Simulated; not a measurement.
# BaNb2Zn2, r2SCAN: a self-consistent calculation at fixed positions

Program: an electronic-structure code (development build), plane waves with its own PAW datasets. The cell is a known structure type with other elements put in, at an estimated volume. It was generated, and needn't be a real material.

## Input

Lengths are in Å, energies in eV and positions fractional. Keys for the starting density, mixing and convergence are left out.

```yaml
crystal:
  lattice:
    - [0.0, 4.014388, 0.0]
    - [4.014388, 0.0, 0.0]
    - [2.007194, 2.007194, -6.60641]
  atoms:
    - { symbol: Ba, position: [0.0, 0.0, 0.0] }
    - { symbol: Nb, position: [0.3607, 0.3607, 0.2786] }
    - { symbol: Nb, position: [0.6393, 0.6393, 0.7214] }
    - { symbol: Zn, position: [0.75, 0.25, 0.5] }
    - { symbol: Zn, position: [0.25, 0.75, 0.5] }
kpoints:
  mp_grid: { grid: [5, 5, 3], shift: [0.0, 0.0, 0.5] }
magnetization:
  spin_polarized: false
scf:
  occupations: { method: fermi_dirac }
  lower_state_search: "off"
hamiltonian:
  pseudopotentials: { kind: paw }
  xc: r2scan
basis:
  ecutwfc: 500
```

## Result

- Free energy: -21738.3083 eV per cell, -4347.6617 eV per atom (its zero depends on the PAW datasets)
- Energy extrapolated to zero smearing: -21738.2321 eV per cell
- Valence electrons: 60
- k-points at the start of the run: 24
- Spin: not polarised

Electrons near each atom are the smooth valence density's integral over a sphere (radii in Å: Ba 1.40, Nb 1.40, Zn 1.40). The spheres may overlap, only waves up to 11 Å⁻¹ are summed, and the values aren't ionic charges.

| Atom | Electrons |
|---|---|
| Ba 1 | 7.49 |
| Nb 2 | 11.37 |
| Nb 3 | 11.37 |
| Zn 4 | 11.82 |
| Zn 5 | 11.82 |

Long-wave Fourier components of the smooth valence density, as its integral over the cell times exp(-iG·r), in electrons:

| h k l | d, Å | Re | Im |
|---|---|---|---|
| 0 0 1 | 6.606 | -18.3 | 0.00 |
| 0 1 0 | 3.841 | -5.96 | 0.00 |
| 0 1 1 | 3.841 | -5.96 | 0.00 |
| 1 0 0 | 3.841 | -5.96 | 0.00 |
| 1 0 1 | 3.841 | -5.96 | 0.00 |
| 0 0 2 | 3.303 | 7.97 | 0.00 |
| 0 1 2 | 2.967 | 14.8 | 0.00 |
| 0 1 -1 | 2.967 | 14.8 | 0.00 |
| 1 0 2 | 2.967 | 14.8 | 0.00 |
| 1 0 -1 | 2.967 | 14.8 | 0.00 |
| 1 1 1 | 2.839 | -0.69 | 0.00 |
| 1 -1 0 | 2.839 | -0.69 | 0.00 |
| 1 1 0 | 2.608 | 16.0 | 0.00 |
| 1 1 2 | 2.608 | 16.0 | 0.00 |

This state isn't known to be the ground state.
